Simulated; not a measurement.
# H2Al2Sr, HSE06: a self-consistent calculation at fixed positions

Program: an electronic-structure code (development build), plane waves with its own PAW datasets. The cell is strained, with displaced atoms. It was generated, and needn't be a real material.

## Input

Lengths are in Å, energies in eV and positions fractional. Keys for the starting density, mixing and convergence are left out.

```yaml
crystal:
  lattice:
    - [2.231915, 3.912828, 0.034355]
    - [-2.326481, 3.967425, -0.004107]
    - [0.040129, 0.01822, 4.702959]
  atoms:
    - { symbol: H, position: [0.283773, 0.336004, 0.124402] }
    - { symbol: H, position: [0.65005, 0.663868, 0.893479] }
    - { symbol: Al, position: [0.35456, 0.323161, 0.441389] }
    - { symbol: Al, position: [0.665108, 0.65386, 0.532418] }
    - { symbol: Sr, position: [0.98682, 0.008204, 0.995276] }
kpoints:
  mp_grid: { grid: [3, 3, 3], shift: [0, 0, 0] }
magnetization:
  spin_polarized: false
scf:
  occupations: { method: methfessel_paxton, width: 0.0142 }
hamiltonian:
  pseudopotentials: { kind: paw }
  xc: hse06
basis:
  ecutwfc: 420
```

## Result

The hybrid ran on the mesh above. Its free energy and density were then corrected to a 5×5×4 mesh, by adding the change that a PBE run showed between the two meshes.

- Free energy: -4655.7524 eV per cell, -931.1505 eV per atom (its zero depends on the PAW datasets)
- Valence electrons: 18
- k-points at the start of the run: 14
- Spin: not polarised

Electrons near each atom are the smooth valence density's integral over a sphere (radii in Å: H 0.66, Al 1.40, Sr 1.40). The spheres may overlap, only waves up to 11 Å⁻¹ are summed, and the values aren't ionic charges.

| Atom | Electrons |
|---|---|
| H 1 | 0.73 |
| H 2 | 0.67 |
| Al 3 | 2.34 |
| Al 4 | 2.19 |
| Sr 5 | 7.98 |

Long-wave Fourier components of the smooth valence density, as its integral over the cell times exp(-iG·r), in electrons:

| h k l | d, Å | Re | Im |
|---|---|---|---|
| 0 0 1 | 4.702 | 5.03 | -0.13 |
| 0 1 0 | 3.986 | 3.95 | -0.42 |
| 1 1 0 | 3.939 | 4.02 | -0.02 |
| 1 0 0 | 3.904 | 4.01 | 0.41 |
| 0 1 -1 | 3.057 | 5.82 | -0.36 |
| 1 1 1 | 3.032 | 5.56 | 0.36 |
| 1 0 1 | 3.032 | 3.58 | 0.35 |
| 0 1 1 | 3.025 | 3.43 | 0.01 |
| 1 1 -1 | 3.008 | 3.33 | -0.38 |
| 1 0 -1 | 2.977 | 5.69 | 0.21 |
| 0 0 2 | 2.351 | 3.59 | 0.21 |
| 1 2 0 | 2.299 | 4.13 | 0.18 |
| 1 -1 0 | 2.279 | 4.07 | 0.66 |
| 2 1 0 | 2.252 | 3.86 | 0.82 |

This state isn't known to be the ground state.
